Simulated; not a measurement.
# Li2GeZn, LDA: a self-consistent calculation at fixed positions

Program: an electronic-structure code (development build), plane waves with its own PAW datasets. The cell is a crystal's, with a point defect. It was generated, and needn't be a real material.

## Input

Lengths are in Å, energies in eV and positions fractional. Keys for the starting density, mixing and convergence are left out.

```yaml
crystal:
  lattice:
    - [0.04588, 3.07123, 3.121761]
    - [3.090121, 0.056571, 3.11107]
    - [3.09494, 3.065358, 0.051751]
  atoms:
    - { symbol: Li, position: [0.764016, 0.705837, 0.775548] }
    - { symbol: Ge, position: [0.488305, 0.506925, 0.46743] }
    - { symbol: Zn, position: [0.995994, 0.986951, 0.046083] }
    - { symbol: Li, position: [0.266455, 0.227018, 0.231315] }
kpoints:
  mp_grid: { grid: [5, 5, 5], shift: [0.5, 0.5, 0.0] }
magnetization:
  spin_polarized: false
scf:
  occupations: { method: fermi_dirac }
hamiltonian:
  pseudopotentials: { kind: paw }
  xc: lda
basis:
  ecutwfc: 420
```

## Result

- Free energy: -7866.2152 eV per cell, -1966.5538 eV per atom (its zero depends on the PAW datasets)
- Energy extrapolated to zero smearing: -7866.1949 eV per cell
- Valence electrons: 32
- k-points at the start of the run: 63
- Spin: not polarised

Electrons near each atom are the smooth valence density's integral over a sphere (radii in Å: Li 1.40, Ge 1.40, Zn 1.40). The spheres may overlap, only waves up to 11 Å⁻¹ are summed, and the values aren't ionic charges.

| Atom | Electrons |
|---|---|
| Li 1 | 3.02 |
| Ge 2 | 12.86 |
| Zn 3 | 11.18 |
| Li 4 | 3.04 |

Long-wave Fourier components of the smooth valence density, as the integral over the cell of the density times exp(-iG·r), in electrons:

| h k l | d, Å | Re | Im |
|---|---|---|---|
| 1 1 1 | 3.600 | -1.57 | -4.19 |
| 1 0 0 | 3.529 | -1.42 | -0.54 |
| 0 0 1 | 3.521 | -0.98 | -4.78 |
| 0 1 0 | 3.512 | -1.70 | 1.15 |
| 1 1 0 | 3.090 | 14.6 | 0.77 |
| 0 1 1 | 3.069 | 14.3 | -0.92 |
| 1 0 1 | 3.039 | 13.9 | 0.91 |
| 1 2 1 | 2.192 | 17.4 | 1.72 |
| 2 1 1 | 2.189 | 17.3 | 1.28 |
| 1 1 2 | 2.178 | 16.1 | 0.41 |
| 1 0 -1 | 2.163 | 17.1 | 0.87 |
| 0 1 -1 | 2.145 | 16.6 | 1.25 |
| 1 -1 0 | 2.142 | 17.2 | -0.41 |
| 2 2 1 | 1.879 | -0.67 | -2.28 |

This state isn't known to be the ground state.
